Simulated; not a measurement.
# Te4Ag2As2, PBE: a self-consistent calculation at fixed positions

Program: an electronic-structure code (development build), plane waves with its own PAW datasets. The cell is a known structure type with other elements put in, then strained and with its atoms displaced. It was generated, and needn't be a real material.

## Input

Lengths are in Å, energies in eV and positions fractional. Keys for the starting density, mixing and convergence are left out.

```yaml
crystal:
  lattice:
    - [4.798315, 3.902052, -0.004864]
    - [4.966957, -4.103461, -0.069702]
    - [0.04742, -0.049245, -6.019237]
  atoms:
    - { symbol: Te, position: [0.669709, 0.961103, 0.717619] }
    - { symbol: Te, position: [0.318469, 0.029373, 0.230638] }
    - { symbol: Te, position: [0.971287, 0.685124, 0.280178] }
    - { symbol: Te, position: [0.029547, 0.321904, 0.783914] }
    - { symbol: Ag, position: [0.499073, 0.51302, 0.995256] }
    - { symbol: Ag, position: [0.502367, 0.497244, 0.496423] }
    - { symbol: As, position: [0.221355, 0.803194, 0.748539] }
    - { symbol: As, position: [0.782518, 0.223218, 0.256222] }
kpoints:
  mp_grid: { grid: [3, 3, 3], shift: [0.0, 0.0, 0.0] }
magnetization:
  spin_polarized: false
scf:
  occupations: { method: fermi_dirac }
  lower_state_search: "off"
hamiltonian:
  pseudopotentials: { kind: paw }
  xc: pbe
basis:
  ecutwfc: 420
```

## Result

- Free energy: -52809.3689 eV per cell, -6601.1711 eV per atom (its zero depends on the PAW datasets)
- Energy extrapolated to zero smearing: -52809.2564 eV per cell
- Valence electrons: 132
- k-points at the start of the run: 14
- Spin: not polarised

Electrons near each atom are the smooth valence density's integral over a sphere (radii in Å: Te 1.40, Ag 1.40, As 1.40). The spheres may overlap, only waves up to 11 Å⁻¹ are summed, and the values aren't ionic charges.

| Atom | Electrons |
|---|---|
| Te 1 | 13.83 |
| Te 2 | 13.82 |
| Te 3 | 13.82 |
| Te 4 | 13.82 |
| Ag 5 | 17.90 |
| Ag 6 | 17.89 |
| As 7 | 13.60 |
| As 8 | 13.62 |

Long-wave Fourier components of the smooth valence density, as the integral over the cell of the density times exp(-iG·r), in electrons:

| h k l | d, Å | Re | Im |
|---|---|---|---|
| 0 1 0 | 6.316 | -12.0 | 1.60 |
| 1 0 0 | 6.064 | -14.3 | -0.42 |
| 0 0 1 | 6.018 | -1.43 | -0.12 |
| 1 1 0 | 4.879 | 26.5 | -4.27 |
| 0 1 1 | 4.406 | -8.13 | -2.28 |
| 0 1 -1 | 4.309 | 5.73 | -4.38 |
| 1 0 -1 | 4.277 | -6.07 | -3.79 |
| 1 0 1 | 4.266 | 7.48 | -6.13 |
| 1 -1 0 | 4.000 | -2.59 | -0.79 |
| 1 1 1 | 3.818 | 2.15 | -8.98 |
| 1 1 -1 | 3.763 | -2.28 | -5.95 |
| 1 -1 -1 | 3.356 | 30.2 | 2.05 |
| 1 -1 1 | 3.307 | -28.9 | 2.54 |
| 0 2 0 | 3.158 | 13.2 | 2.92 |

This state isn't known to be the ground state.
